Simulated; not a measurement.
# Tl2HgSnF4, HSE06: a self-consistent calculation at fixed positions

Program: an electronic-structure code (development build), plane waves with its own PAW datasets. The cell is a known structure type with other elements put in, at an estimated volume. It was generated, and needn't be a real material.

## Input

Lengths are in Å, energies in eV and positions fractional. Keys for the starting density, mixing and convergence are left out.

```yaml
crystal:
  lattice:
    - [-3.628683, 3.628683, 3.092829]
    - [3.628683, -3.628683, 3.092829]
    - [3.628683, 3.628683, -3.092829]
  atoms:
    - { symbol: Tl, position: [0.5, 0.0, 0.5] }
    - { symbol: Tl, position: [0.0, 0.5, 0.5] }
    - { symbol: Hg, position: [0.5, 0.5, 0.0] }
    - { symbol: Sn, position: [0.0, 0.0, 0.0] }
    - { symbol: F, position: [0.42321, 0.42321, 0.36514] }
    - { symbol: F, position: [0.57679, 0.94193, 0.0] }
    - { symbol: F, position: [0.05807, 0.05807, 0.63486] }
    - { symbol: F, position: [0.94193, 0.57679, 0.0] }
kpoints:
  mp_grid: { grid: [2, 2, 2], shift: [0, 0, 0] }
magnetization:
  spin_polarized: false
scf:
  occupations: { method: fermi_dirac }
hamiltonian:
  pseudopotentials: { kind: paw }
  xc: hse06
basis:
  ecutwfc: 420
```

## Result

The hybrid ran on the mesh above. Its free energy and density were then corrected to a 4×4×4 mesh, by adding the change that a PBE run showed between the two meshes.

- Free energy: -45971.4344 eV per cell, -5746.4293 eV per atom (its zero depends on the PAW datasets)
- Valence electrons: 88
- k-points at the start of the run: 4
- Spin: not polarised

Electrons near each atom are the smooth valence density's integral over a sphere (radii in Å: Tl 1.40, Hg 1.40, Sn 1.40, F 0.96). The spheres may overlap, only waves up to 11 Å⁻¹ are summed, and the values aren't ionic charges.

| Atom | Electrons |
|---|---|
| Tl 1 | 11.13 |
| Tl 2 | 11.13 |
| Hg 3 | 18.57 |
| Sn 4 | 11.88 |
| F 5 | 6.69 |
| F 6 | 6.69 |
| F 7 | 6.69 |
| F 8 | 6.69 |

Long-wave Fourier components of the smooth valence density, as its integral over the cell times exp(-iG·r), in electrons:

| h k l | d, Å | Re | Im |
|---|---|---|---|
| 0 0 1 | 5.132 | 12.1 | 0.00 |
| 1 -1 0 | 5.132 | 12.1 | 0.00 |
| 0 1 0 | 4.708 | -5.12 | 0.00 |
| 0 1 -1 | 4.708 | -5.12 | 0.00 |
| 1 0 0 | 4.708 | -5.12 | 0.00 |
| 1 0 -1 | 4.708 | -5.12 | 0.00 |
| 1 -1 1 | 3.629 | 24.1 | 0.00 |
| 1 -1 -1 | 3.629 | 24.1 | 0.00 |
| 1 1 -1 | 3.093 | 12.9 | 0.00 |
| 0 1 1 | 2.874 | -4.61 | 14.7 |
| 0 1 -2 | 2.874 | -4.61 | 14.7 |
| 1 0 1 | 2.874 | -4.61 | 14.7 |
| 1 0 -2 | 2.874 | -4.61 | 14.7 |
| 1 -2 0 | 2.874 | -4.61 | 14.7 |

This state isn't known to be the ground state.
